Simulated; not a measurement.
# Pr2, a composed functional: a self-consistent calculation at fixed positions

Program: an electronic-structure code (development build), plane waves with its own PAW datasets. The cell is a known structure type with other elements put in, then strained and with its atoms displaced. It was generated, and needn't be a real material.

## Input

Lengths are in Å, energies in eV and positions fractional. Keys for the starting density, mixing and convergence are left out.

```yaml
crystal:
  lattice:
    - [5.492675, 0.009636, 0.017245]
    - [-2.737992, 4.77917, -0.007995]
    - [0.027989, 0.001175, 8.894259]
  atoms:
    - { symbol: Pr, position: [0.3507, 0.784279, 0.20698] }
    - { symbol: Pr, position: [0.771242, 0.299491, 0.702691] }
kpoints:
  mp_grid: { grid: [4, 4, 2], shift: [0.0, 0.5, 0.0] }
magnetization:
  spin_polarized: false
scf:
  occupations: { method: fermi_dirac }
  lower_state_search: "off"
hamiltonian:
  pseudopotentials: { kind: paw }
  xc: { exchange: slater, correlation: lda }
basis:
  ecutwfc: 420
```

## Result

- Free energy: -13496.4344 eV per cell, -6748.2172 eV per atom (its zero depends on the PAW datasets)
- Energy extrapolated to zero smearing: -13495.6580 eV per cell
- Valence electrons: 26
- k-points at the start of the run: 16
- Spin: not polarised

Electrons near each atom are the smooth valence density's integral over a sphere (radii in Å: Pr 1.40). The spheres may overlap, only waves up to 11 Å⁻¹ are summed, and the values aren't ionic charges.

| Atom | Electrons |
|---|---|
| Pr 1 | 10.30 |
| Pr 2 | 10.30 |

Long-wave Fourier components of the smooth valence density, as its integral over the cell times exp(-iG·r), in electrons:

| h k l | d, Å | Re | Im |
|---|---|---|---|
| 0 0 1 | 8.894 | -0.30 | -0.09 |
| 0 1 0 | 4.784 | -0.79 | 0.21 |
| 1 0 0 | 4.771 | -4.00 | 1.61 |
| 1 -1 0 | 4.756 | -16.6 | 2.00 |
| 0 0 2 | 4.447 | -14.0 | -8.91 |
| 1 0 1 | 4.214 | -15.3 | 1.52 |
| 0 1 1 | 4.214 | 15.9 | 0.33 |
| 0 1 -1 | 4.213 | -13.6 | 8.26 |
| 1 -1 1 | 4.204 | 4.81 | 0.79 |
| 1 0 -1 | 4.194 | 12.1 | -9.54 |
| 1 -1 -1 | 4.185 | -4.08 | 1.74 |
| 1 0 2 | 3.262 | 3.41 | 0.64 |
| 0 1 2 | 3.257 | 0.28 | 0.09 |
| 1 -1 2 | 3.257 | 10.9 | 5.21 |

This state isn't known to be the ground state.
